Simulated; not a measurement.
# Sb2NdNi2, PBE: a self-consistent calculation at fixed positions

Program: an electronic-structure code (development build), plane waves with its own PAW datasets. The cell is strained, with displaced atoms. It was generated, and needn't be a real material.

## Input

Lengths are in Å, energies in eV and positions fractional. Keys for the starting density, mixing and convergence are left out.

```yaml
crystal:
  lattice:
    - [0.041624, 4.287724, -0.116149]
    - [4.156735, 0.041624, -0.019756]
    - [2.12196, 2.298604, -4.808024]
  atoms:
    - { symbol: Sb, position: [0.390998, 0.368624, 0.262334] }
    - { symbol: Sb, position: [0.645084, 0.59544, 0.736429] }
    - { symbol: Nd, position: [0.991687, 0.01283, 0.008993] }
    - { symbol: Ni, position: [0.762775, 0.234068, 0.504791] }
    - { symbol: Ni, position: [0.233512, 0.778322, 0.509695] }
kpoints:
  mp_grid: { grid: [5, 5, 4], shift: [0.0, 0.0, 0.5] }
magnetization:
  spin_polarized: true
scf:
  occupations: { method: fermi_dirac, width: 0.0114 }
hamiltonian:
  pseudopotentials: { kind: paw }
  xc: pbe
basis:
  ecutwfc: 420
```

## Result

- Free energy: -31980.1859 eV per cell, -6396.0372 eV per atom (its zero depends on the PAW datasets)
- Energy extrapolated to zero smearing: -31980.1853 eV per cell
- Valence electrons: 80
- k-points at the start of the run: 50
- Spin: collinear
- Total spin moment of the cell: about 3.1 μB

Electrons near each atom are the smooth valence density's integral over a sphere (radii in Å: Sb 1.40, Nd 1.40, Ni 1.38). The spheres may overlap, only waves up to 11 Å⁻¹ are summed, and the values aren't ionic charges. The spin moments are the program's own, from other spheres that don't overlap.

| Atom | Electrons | Spin moment, μB |
|---|---|---|
| Sb 1 | 13.74 | -0.01 |
| Sb 2 | 13.78 | -0.01 |
| Nd 3 | 11.71 | 3.15 |
| Ni 4 | 18.24 | -0.04 |
| Ni 5 | 18.27 | -0.04 |

Long-wave Fourier components of the smooth valence density, as its integral over the cell times exp(-iG·r), in electrons:

| h k l | d, Å | Re | Im |
|---|---|---|---|
| 0 0 1 | 4.735 | -23.9 | 0.88 |
| 1 0 1 | 3.985 | -7.66 | 1.61 |
| 1 0 0 | 3.823 | -3.37 | 2.16 |
| 0 1 1 | 3.818 | -8.57 | -2.24 |
| 0 1 0 | 3.793 | -3.21 | -2.66 |
| 1 1 1 | 3.012 | -3.11 | 1.50 |
| 1 -1 0 | 2.954 | -3.05 | -4.44 |
| 1 0 2 | 2.610 | 19.5 | -1.78 |
| 1 1 2 | 2.595 | 26.9 | -3.77 |
| 1 -1 1 | 2.543 | 29.6 | 0.54 |
| 0 1 2 | 2.524 | 22.0 | 0.03 |
| 0 1 -1 | 2.503 | 12.6 | 1.02 |
| 1 1 0 | 2.491 | 30.5 | -0.82 |
| 1 0 -1 | 2.476 | 13.6 | -0.96 |

This state isn't known to be the ground state. An open f shell has many self-consistent states, and a run often ends in a higher one.
